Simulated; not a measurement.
# Pd5Pr, r2SCAN +U: a self-consistent calculation at fixed positions

Program: an electronic-structure code (development build), plane waves with its own PAW datasets. The cell is a known structure type with other elements put in, at an estimated volume. It was generated, and needn't be a real material.

## Input

Lengths are in Å, energies in eV and positions fractional. Keys for the starting density, mixing and convergence are left out.

```yaml
crystal:
  lattice:
    - [5.212439, 0.0, 0.0]
    - [-2.60622, 4.514107, 0.0]
    - [0.0, 0.0, 4.276706]
  atoms:
    - { symbol: Pd, position: [0.3333, 0.6667, 0.0] }
    - { symbol: Pd, position: [0.6666, 0.3333, 0.0] }
    - { symbol: Pr, position: [0.0, 0.0, 0.0] }
    - { symbol: Pd, position: [0.5, 0.0, 0.5] }
    - { symbol: Pd, position: [0.5, 0.5, 0.5] }
    - { symbol: Pd, position: [0.0, 0.5, 0.5] }
kpoints:
  mp_grid: { grid: [4, 4, 4], shift: [0.0, 0.0, 0.0] }
magnetization:
  spin_polarized: false
scf:
  occupations: { method: fermi_dirac, width: 0.0536 }
hamiltonian:
  pseudopotentials: { kind: paw }
  xc: r2scan
  hubbard: { projectors: atomic, sites: [{ species: Pr, l: f, u_eff: 6.63 }] }
basis:
  ecutwfc: 500
```

## Result

- Free energy: -41877.8562 eV per cell, -6979.6427 eV per atom (its zero depends on the PAW datasets)
- Energy extrapolated to zero smearing: -41877.8372 eV per cell
- Valence electrons: 103
- k-points at the start of the run: 36 (the crystal's symmetry wasn't imposed)
- Spin: not polarised

Electrons near each atom are the smooth valence density's integral over a sphere (radii in Å: Pd 1.40, Pr 1.40). The spheres may overlap, only waves up to 11 Å⁻¹ are summed, and the values aren't ionic charges.

| Atom | Electrons |
|---|---|
| Pd 1 | 17.60 |
| Pd 2 | 17.60 |
| Pr 3 | 10.34 |
| Pd 4 | 17.62 |
| Pd 5 | 17.61 |
| Pd 6 | 17.61 |

Eigenvalues of the Hubbard occupation matrices (for one spin):

- Pr 3 4f: 0.01 0.01 0.01 0.01 0.01 0.01 1.00

Long-wave Fourier components of the smooth valence density, as the integral over the cell of the density times exp(-iG·r), in electrons:

| h k l | d, Å | Re | Im |
|---|---|---|---|
| 0 1 0 | 4.514 | -21.0 | 0.00 |
| 1 -1 0 | 4.514 | -21.0 | 0.00 |
| 1 0 0 | 4.514 | -21.0 | 0.00 |
| 0 0 1 | 4.277 | -6.16 | 0.00 |
| 0 1 1 | 3.105 | 5.80 | 0.00 |
| 0 1 -1 | 3.105 | 5.80 | 0.00 |
| 1 -1 1 | 3.105 | 5.79 | 0.00 |
| 1 -1 -1 | 3.105 | 5.79 | 0.00 |
| 1 0 1 | 3.105 | 5.79 | 0.00 |
| 1 0 -1 | 3.105 | 5.79 | 0.00 |
| 1 -2 0 | 2.606 | 14.5 | 0.01 |
| 1 1 0 | 2.606 | 14.5 | 0.01 |
| 2 -1 0 | 2.606 | 14.6 | 0.01 |
| 0 2 0 | 2.257 | 20.6 | 0.00 |

This state isn't known to be the ground state. Spin polarisation was switched off, and a magnetic state may lie much lower.
